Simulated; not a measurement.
# Ni2C, PBE: a self-consistent calculation at fixed positions

Program: an electronic-structure code (development build), plane waves with its own PAW datasets. The cell is a known structure type with other elements put in, at an estimated volume. It was generated, and needn't be a real material.

## Input

Lengths are in Å, energies in eV and positions fractional. Keys for the starting density, mixing and convergence are left out.

```yaml
crystal:
  lattice:
    - [2.681924, 0.0, 0.0]
    - [-1.340962, 2.322619, 0.0]
    - [0.0, 0.0, 4.371444]
  atoms:
    - { symbol: Ni, position: [0.33333, 0.66667, 0.261] }
    - { symbol: Ni, position: [0.66667, 0.33333, 0.796] }
    - { symbol: C, position: [0.0, 0.0, 0.028] }
kpoints:
  mp_grid: { grid: [8, 8, 4], shift: [0.0, 0.0, 0.5] }
magnetization:
  spin_polarized: false
scf:
  occupations: { method: fermi_dirac }
  lower_state_search: "off"
hamiltonian:
  pseudopotentials: { kind: paw }
  xc: pbe
basis:
  ecutwfc: 420
```

## Result

- Free energy: -11929.0904 eV per cell, -3976.3635 eV per atom (its zero depends on the PAW datasets)
- Energy extrapolated to zero smearing: -11929.0746 eV per cell
- Valence electrons: 40
- k-points at the start of the run: 30
- Spin: not polarised

Electrons near each atom are the smooth valence density's integral over a sphere (radii in Å: Ni 1.38, C 1.06). The spheres may overlap, only waves up to 11 Å⁻¹ are summed, and the values aren't ionic charges.

| Atom | Electrons |
|---|---|
| Ni 1 | 18.70 |
| Ni 2 | 18.71 |
| C 3 | 4.37 |

Long-wave Fourier components of the smooth valence density, as its integral over the cell times exp(-iG·r), in electrons:

| h k l | d, Å | Re | Im |
|---|---|---|---|
| 0 0 1 | 4.371 | 6.38 | -1.15 |
| 0 1 0 | 2.323 | -10.0 | 0.00 |
| 1 0 0 | 2.323 | -10.0 | 0.00 |
| 1 -1 0 | 2.323 | -10.0 | 0.00 |
| 0 0 2 | 2.186 | -19.1 | 7.14 |
| 0 1 1 | 2.051 | 18.1 | -3.28 |
| 0 1 -1 | 2.051 | -18.0 | -3.27 |
| 1 0 1 | 2.051 | -18.0 | 3.27 |
| 1 0 -1 | 2.051 | 18.1 | 3.28 |
| 1 -1 1 | 2.051 | 18.1 | -3.28 |
| 1 -1 -1 | 2.051 | -18.0 | -3.27 |
| 0 1 2 | 1.592 | 11.2 | -4.19 |
| 0 1 -2 | 1.592 | 5.18 | 1.93 |
| 1 0 2 | 1.592 | 5.18 | -1.93 |

This state isn't known to be the ground state.
